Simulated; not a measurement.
# Li8Zn4Si4, a composed functional: a self-consistent calculation at fixed positions

Program: an electronic-structure code (development build), plane waves with its own PAW datasets. The cell is strained, with displaced atoms. It was generated, and needn't be a real material.

## Input

Lengths are in Å, energies in eV and positions fractional. Keys for the starting density, mixing and convergence are left out.

```yaml
crystal:
  lattice:
    - [4.26023, -0.018132, -0.002034]
    - [-2.145817, 3.662478, 0.014767]
    - [-0.007878, 0.06149, 16.522515]
  atoms:
    - { symbol: Li, position: [0.410602, 0.729904, 0.043872] }
    - { symbol: Li, position: [0.661944, 0.392771, 0.946855] }
    - { symbol: Zn, position: [0.0134, 0.048171, 0.384268] }
    - { symbol: Zn, position: [0.957576, 0.954347, 0.614357] }
    - { symbol: Li, position: [0.346592, 0.706053, 0.550869] }
    - { symbol: Li, position: [0.660793, 0.330666, 0.456441] }
    - { symbol: Zn, position: [0.024782, 0.023138, 0.138128] }
    - { symbol: Zn, position: [0.006337, 0.032595, 0.862128] }
    - { symbol: Si, position: [0.29526, 0.674252, 0.879627] }
    - { symbol: Si, position: [0.655535, 0.303228, 0.113487] }
    - { symbol: Li, position: [0.304772, 0.647738, 0.689434] }
    - { symbol: Li, position: [0.656521, 0.32894, 0.282923] }
    - { symbol: Li, position: [0.357532, 0.698537, 0.199527] }
    - { symbol: Li, position: [0.653526, 0.350039, 0.800329] }
    - { symbol: Si, position: [0.288768, 0.670753, 0.372564] }
    - { symbol: Si, position: [0.643412, 0.300112, 0.629517] }
kpoints:
  mp_grid: { grid: [5, 5, 1], shift: [0.5, 0.0, 0.5] }
magnetization:
  spin_polarized: false
scf:
  occupations: { method: fermi_dirac }
  lower_state_search: "off"
hamiltonian:
  pseudopotentials: { kind: paw }
  xc: { exchange: r2scan, correlation: pbe }
basis:
  ecutwfc: 500
```

## Result

- Free energy: -17502.1813 eV per cell, -1093.8863 eV per atom (its zero depends on the PAW datasets)
- Energy extrapolated to zero smearing: -17502.1588 eV per cell
- Valence electrons: 88
- k-points at the start of the run: 13
- Spin: not polarised

Electrons near each atom are the smooth valence density's integral over a sphere (radii in Å: Li 1.40, Zn 1.40, Si 1.40). The spheres may overlap, only waves up to 11 Å⁻¹ are summed, and the values aren't ionic charges.

| Atom | Electrons |
|---|---|
| Li 1 | 2.79 |
| Li 2 | 2.79 |
| Zn 3 | 11.42 |
| Zn 4 | 11.43 |
| Li 5 | 2.85 |
| Li 6 | 2.73 |
| Zn 7 | 11.39 |
| Zn 8 | 11.40 |
| Si 9 | 3.41 |
| Si 10 | 3.40 |
| Li 11 | 2.80 |
| Li 12 | 2.61 |
| Li 13 | 2.81 |
| Li 14 | 2.80 |
| Si 15 | 3.37 |
| Si 16 | 3.43 |

Long-wave Fourier components of the smooth valence density, as its integral over the cell times exp(-iG·r), in electrons:

| h k l | d, Å | Re | Im |
|---|---|---|---|
| 0 0 1 | 16.522 | -1.92 | 0.22 |
| 0 0 2 | 8.261 | -0.34 | -0.64 |
| 0 0 3 | 5.507 | -5.77 | 1.33 |
| 0 0 4 | 4.130 | -40.0 | 0.10 |
| 1 -1 0 | 3.694 | 24.8 | 2.07 |
| 1 0 0 | 3.667 | 24.3 | -0.14 |
| 0 1 0 | 3.653 | 25.8 | -2.56 |
| 1 -1 -1 | 3.608 | -1.50 | -1.00 |
| 1 -1 1 | 3.602 | -0.09 | -0.34 |
| 1 0 1 | 3.582 | -5.17 | -1.16 |
| 1 0 -1 | 3.577 | 0.02 | -1.66 |
| 0 1 1 | 3.573 | -4.71 | -2.75 |
| 0 1 -1 | 3.562 | 1.22 | -0.41 |
| 1 -1 -2 | 3.378 | -0.13 | -0.19 |

This state isn't known to be the ground state.
